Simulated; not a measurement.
# Pd4As4S4, r2SCAN: a self-consistent calculation at fixed positions

Program: an electronic-structure code (development build), plane waves with its own PAW datasets. The cell is strained, with displaced atoms. It was generated, and needn't be a real material.

## Input

Lengths are in Å, energies in eV and positions fractional. Keys for the starting density, mixing and convergence are left out.

```yaml
crystal:
  lattice:
    - [5.90099, 0.003593, 0.011609]
    - [0.003593, 5.842156, 0.026662]
    - [0.011609, 0.026662, 5.897864]
  atoms:
    - { symbol: Pd, position: [0.993054, 0.006918, 0.009023] }
    - { symbol: Pd, position: [0.489491, 0.974788, 0.507735] }
    - { symbol: Pd, position: [0.518604, 0.492002, 0.984702] }
    - { symbol: Pd, position: [0.000621, 0.512085, 0.494676] }
    - { symbol: As, position: [0.582557, 0.599946, 0.569241] }
    - { symbol: As, position: [0.895345, 0.398855, 0.094057] }
    - { symbol: As, position: [0.101407, 0.907321, 0.383711] }
    - { symbol: As, position: [0.393187, 0.13851, 0.865214] }
    - { symbol: S, position: [0.381371, 0.39664, 0.402206] }
    - { symbol: S, position: [0.110351, 0.625867, 0.898347] }
    - { symbol: S, position: [0.910464, 0.128001, 0.661541] }
    - { symbol: S, position: [0.59594, 0.933541, 0.124711] }
kpoints:
  mp_grid: { grid: [3, 3, 3], shift: [0.0, 0.0, 0.0] }
magnetization:
  spin_polarized: false
scf:
  occupations: { method: tetrahedron }
  lower_state_search: "off"
hamiltonian:
  pseudopotentials: { kind: paw }
  xc: r2scan
basis:
  ecutwfc: 500
```

## Result

- Free energy: -51026.9813 eV per cell, -4252.2484 eV per atom (its zero depends on the PAW datasets)
- Valence electrons: 156
- k-points at the start of the run: 14
- Spin: not polarised

Electrons near each atom are the smooth valence density's integral over a sphere (radii in Å: Pd 1.40, As 1.40, S 1.32). The spheres may overlap, only waves up to 11 Å⁻¹ are summed, and the values aren't ionic charges.

| Atom | Electrons |
|---|---|
| Pd 1 | 17.76 |
| Pd 2 | 17.67 |
| Pd 3 | 17.52 |
| Pd 4 | 17.49 |
| As 5 | 14.70 |
| As 6 | 14.39 |
| As 7 | 14.23 |
| As 8 | 14.32 |
| S 9 | 5.77 |
| S 10 | 5.52 |
| S 11 | 5.51 |
| S 12 | 5.48 |

Long-wave Fourier components of the smooth valence density, as its integral over the cell times exp(-iG·r), in electrons:

| h k l | d, Å | Re | Im |
|---|---|---|---|
| 1 0 0 | 5.901 | -0.38 | -1.02 |
| 0 0 1 | 5.898 | -1.36 | 0.96 |
| 0 1 0 | 5.842 | -1.42 | -1.66 |
| 1 0 1 | 4.180 | 6.70 | -12.9 |
| 0 1 1 | 4.169 | 4.79 | -21.7 |
| 1 0 -1 | 4.163 | 2.60 | 22.8 |
| 1 1 0 | 4.154 | 2.50 | -16.1 |
| 1 -1 0 | 4.149 | 2.24 | -15.8 |
| 0 1 -1 | 4.132 | -4.62 | -20.3 |
| 1 1 1 | 3.411 | 22.1 | -3.07 |
| 1 -1 -1 | 3.399 | 21.8 | -8.55 |
| 1 -1 1 | 3.388 | 22.8 | 3.88 |
| 1 1 -1 | 3.381 | 26.7 | 10.9 |
| 2 0 0 | 2.950 | 60.7 | 0.94 |

This state isn't known to be the ground state.
